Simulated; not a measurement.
# Cl10Pa2, r2SCAN: a self-consistent calculation at fixed positions

Program: an electronic-structure code (development build), plane waves with its own PAW datasets. The cell is disordered. It was generated, and needn't be a real material.

## Input

Lengths are in Å, energies in eV and positions fractional. Keys for the starting density, mixing and convergence are left out.

```yaml
crystal:
  lattice:
    - [7.669193, 0.637709, -0.473985]
    - [0.026191, 7.604799, -1.291319]
    - [0.061352, 0.817836, 6.784285]
  atoms:
    - { symbol: Cl, position: [0.68531, 0.468975, 0.526402] }
    - { symbol: Cl, position: [0.413682, 0.848343, 0.186964] }
    - { symbol: Cl, position: [0.691946, 0.848898, 0.492031] }
    - { symbol: Cl, position: [0.368548, 0.665088, 0.671245] }
    - { symbol: Cl, position: [0.622955, 0.146759, 0.769413] }
    - { symbol: Cl, position: [0.025836, 0.537206, 0.704733] }
    - { symbol: Cl, position: [0.722681, 0.100909, 0.189756] }
    - { symbol: Cl, position: [0.844601, 0.439341, 0.109548] }
    - { symbol: Cl, position: [0.769961, 0.771332, 0.91658] }
    - { symbol: Cl, position: [0.062526, 0.967053, 0.040945] }
    - { symbol: Pa, position: [0.123973, 0.08017, 0.550627] }
    - { symbol: Pa, position: [0.324757, 0.392239, 0.107585] }
kpoints:
  mp_grid: { grid: [3, 3, 3], shift: [0.5, 0.5, 0.5] }
magnetization:
  spin_polarized: false
scf:
  occupations: { method: fermi_dirac, width: 0.1013 }
  lower_state_search: "off"
hamiltonian:
  pseudopotentials: { kind: paw }
  xc: r2scan
total_charge: -2
basis:
  ecutwfc: 500
```

## Result

- Free energy: -38141.0147 eV per cell, -3178.4179 eV per atom (its zero depends on the PAW datasets)
- Energy extrapolated to zero smearing: -38140.5440 eV per cell
- Valence electrons: 98
- k-points at the start of the run: 14
- Spin: not polarised

Electrons near each atom are the smooth valence density's integral over a sphere (radii in Å: Cl 1.28, Pa 1.40). The spheres may overlap, only waves up to 11 Å⁻¹ are summed, and the values aren't ionic charges.

| Atom | Electrons |
|---|---|
| Cl 1 | 6.08 |
| Cl 2 | 6.12 |
| Cl 3 | 6.03 |
| Cl 4 | 6.12 |
| Cl 5 | 6.10 |
| Cl 6 | 6.10 |
| Cl 7 | 6.08 |
| Cl 8 | 6.08 |
| Cl 9 | 6.05 |
| Cl 10 | 6.13 |
| Pa 11 | 9.50 |
| Pa 12 | 9.49 |

Long-wave Fourier components of the smooth valence density, as its integral over the cell times exp(-iG·r), in electrons:

| h k l | d, Å | Re | Im |
|---|---|---|---|
| 0 1 0 | 7.671 | 2.80 | 0.91 |
| 1 0 0 | 7.670 | -1.08 | 6.16 |
| 0 0 1 | 6.821 | 2.91 | 1.30 |
| 1 1 0 | 5.696 | 0.27 | -2.42 |
| 0 1 -1 | 5.213 | 3.84 | 2.07 |
| 1 0 -1 | 5.195 | 1.94 | -4.86 |
| 1 -1 0 | 5.187 | 3.64 | 4.37 |
| 1 0 1 | 5.004 | 0.57 | 3.59 |
| 0 1 1 | 4.989 | -6.91 | -6.01 |
| 1 1 -1 | 4.510 | 1.50 | 14.0 |
| 1 1 1 | 4.246 | -4.72 | 9.71 |
| 1 -1 1 | 4.138 | 0.95 | -1.60 |
| 1 -1 -1 | 4.120 | -4.52 | 1.12 |
| 0 2 0 | 3.836 | 11.0 | 2.77 |

This state isn't known to be the ground state.
